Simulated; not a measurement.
# Se2Cd4Cl4O6, r2SCAN: a self-consistent calculation at fixed positions

Program: an electronic-structure code (development build), plane waves with its own PAW datasets. The cell is a known structure type with other elements put in, at an estimated volume, with no exact symmetry. It was generated, and needn't be a real material.

## Input

Lengths are in Å, energies in eV and positions fractional. Keys for the starting density, mixing and convergence are left out.

```yaml
crystal:
  lattice:
    - [6.44232936, -0.23260882, 0.11391719]
    - [0.60366473, 6.20924369, 0.00367968]
    - [2.955471, 2.41514768, 6.7763977]
  atoms:
    - { symbol: Se, position: [0.229394, 0.23753, 0.759602] }
    - { symbol: Se, position: [0.767754, 0.758649, 0.241746] }
    - { symbol: Cd, position: [0.721803, 0.564951, 0.728818] }
    - { symbol: Cd, position: [0.279738, 0.441328, 0.264704] }
    - { symbol: Cd, position: [0.273959, 0.817494, 0.537873] }
    - { symbol: Cd, position: [0.72721, 0.172898, 0.462566] }
    - { symbol: Cl, position: [0.140874, 0.07673, 0.244381] }
    - { symbol: Cl, position: [0.850461, 0.928491, 0.755882] }
    - { symbol: Cl, position: [0.691257, 0.302668, 0.08863] }
    - { symbol: Cl, position: [0.297751, 0.699369, 0.919322] }
    - { symbol: O, position: [0.514483, 0.341118, 0.695466] }
    - { symbol: O, position: [0.484961, 0.660977, 0.295816] }
    - { symbol: O, position: [0.330051, 0.168323, 0.535145] }
    - { symbol: O, position: [0.658756, 0.831706, 0.467381] }
    - { symbol: O, position: [0.096152, 0.507684, 0.651158] }
    - { symbol: O, position: [0.906187, 0.497844, 0.357281] }
kpoints:
  mp_grid: { grid: [3, 3, 3], shift: [0.0, 0.0, 0.0] }
magnetization:
  spin_polarized: false
scf:
  occupations: { method: fermi_dirac, width: 0.0731 }
  lower_state_search: "off"
hamiltonian:
  pseudopotentials: { kind: paw }
  xc: r2scan
basis:
  ecutwfc: 500
```

## Result

- Free energy: -51776.3730 eV per cell, -3236.0233 eV per atom (its zero depends on the PAW datasets)
- Energy extrapolated to zero smearing: -51776.3730 eV per cell
- Valence electrons: 176
- k-points at the start of the run: 14
- Spin: not polarised

Electrons near each atom are the smooth valence density's integral over a sphere (radii in Å: Se 1.40, Cd 1.40, Cl 1.28, O 0.95). The spheres may overlap, only waves up to 11 Å⁻¹ are summed, and the values aren't ionic charges.

| Atom | Electrons |
|---|---|
| Se 1 | 15.56 |
| Se 2 | 15.53 |
| Cd 3 | 18.66 |
| Cd 4 | 18.71 |
| Cd 5 | 18.77 |
| Cd 6 | 18.73 |
| Cl 7 | 6.26 |
| Cl 8 | 6.27 |
| Cl 9 | 6.25 |
| Cl 10 | 6.25 |
| O 11 | 5.70 |
| O 12 | 5.71 |
| O 13 | 5.72 |
| O 14 | 5.72 |
| O 15 | 5.67 |
| O 16 | 5.65 |

Long-wave Fourier components of the smooth valence density, as its integral over the cell times exp(-iG·r), in electrons:

| h k l | d, Å | Re | Im |
|---|---|---|---|
| 0 0 1 | 6.726 | -48.1 | -0.13 |
| 1 0 0 | 5.933 | -12.5 | -0.15 |
| 0 1 0 | 5.832 | -20.2 | 1.21 |
| 1 0 1 | 5.671 | 9.99 | -0.37 |
| 0 1 1 | 5.452 | -3.76 | -0.10 |
| 1 1 1 | 4.591 | 13.4 | -0.67 |
| 1 -1 0 | 4.344 | 14.2 | 1.43 |
| 1 1 0 | 3.996 | -5.53 | 0.46 |
| 0 1 -1 | 3.797 | -16.0 | -0.98 |
| 1 0 -1 | 3.781 | 2.25 | -1.43 |
| 1 -1 1 | 3.687 | 45.7 | -0.38 |
| 1 1 2 | 3.616 | 37.7 | -0.30 |
| 1 -1 -1 | 3.612 | -5.03 | -0.47 |
| 1 0 2 | 3.581 | -12.9 | 1.07 |

This state isn't known to be the ground state.
